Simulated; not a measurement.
# Cl6B2, Hartree-Fock: a self-consistent calculation at fixed positions

Program: an electronic-structure code (development build), plane waves with its own PAW datasets. The cell is strained, with displaced atoms. It was generated, and needn't be a real material.

## Input

Lengths are in Å, energies in eV and positions fractional. Keys for the starting density, mixing and convergence are left out.

```yaml
crystal:
  lattice:
    - [3.022035, 5.468776, -0.123311]
    - [-3.064926, 5.493539, -0.042038]
    - [-0.087557, -0.102844, 6.662785]
  atoms:
    - { symbol: Cl, position: [0.036924, 0.35895, 0.266476] }
    - { symbol: Cl, position: [0.654833, 0.392587, 0.730826] }
    - { symbol: Cl, position: [0.608293, 0.049395, 0.240063] }
    - { symbol: Cl, position: [0.97876, 0.638105, 0.756653] }
    - { symbol: Cl, position: [0.296787, 0.652078, 0.252764] }
    - { symbol: Cl, position: [0.369889, 0.961112, 0.765065] }
    - { symbol: B, position: [0.329507, 0.328923, 0.265007] }
    - { symbol: B, position: [0.686706, 0.660067, 0.710378] }
kpoints:
  mp_grid: { grid: [2, 2, 2], shift: [0, 0, 0] }
magnetization:
  spin_polarized: false
scf:
  occupations: { method: fermi_dirac, width: 0.0174 }
hamiltonian:
  pseudopotentials: { kind: paw }
  xc: hf
basis:
  ecutwfc: 420
```

## Result

The hybrid ran on the mesh above. Its free energy and density were then corrected to a 4×4×3 mesh, by adding the change that a PBE run showed between the two meshes.

- Free energy: -6701.1813 eV per cell, -837.6477 eV per atom (its zero depends on the PAW datasets)
- Valence electrons: 48
- k-points at the start of the run: 8
- Spin: not polarised

Electrons near each atom are the smooth valence density's integral over a sphere (radii in Å: Cl 1.28, B 1.15). The spheres may overlap, only waves up to 11 Å⁻¹ are summed, and the values aren't ionic charges.

| Atom | Electrons |
|---|---|
| Cl 1 | 6.40 |
| Cl 2 | 6.34 |
| Cl 3 | 6.40 |
| Cl 4 | 6.35 |
| Cl 5 | 6.26 |
| Cl 6 | 6.26 |
| B 7 | 3.20 |
| B 8 | 2.96 |

Long-wave Fourier components of the smooth valence density, as its integral over the cell times exp(-iG·r), in electrons:

| h k l | d, Å | Re | Im |
|---|---|---|---|
| 0 0 1 | 6.659 | -1.02 | -0.08 |
| 1 1 0 | 5.479 | -5.97 | 0.26 |
| 0 1 0 | 5.340 | -6.01 | 0.62 |
| 1 0 0 | 5.301 | -3.71 | -1.87 |
| 1 1 -1 | 4.296 | -8.59 | 0.13 |
| 1 0 -1 | 4.226 | 6.62 | 0.00 |
| 0 1 1 | 4.183 | -4.31 | -0.26 |
| 1 1 1 | 4.169 | 7.37 | 1.08 |
| 0 1 -1 | 4.149 | 7.65 | 1.65 |
| 1 0 1 | 4.072 | -7.09 | -1.11 |
| 0 0 2 | 3.329 | -26.0 | 0.18 |
| 1 2 0 | 3.144 | -6.18 | 0.98 |
| 2 1 0 | 3.120 | -6.67 | 0.23 |
| 1 -1 0 | 3.043 | -10.1 | -1.35 |

This state isn't known to be the ground state.
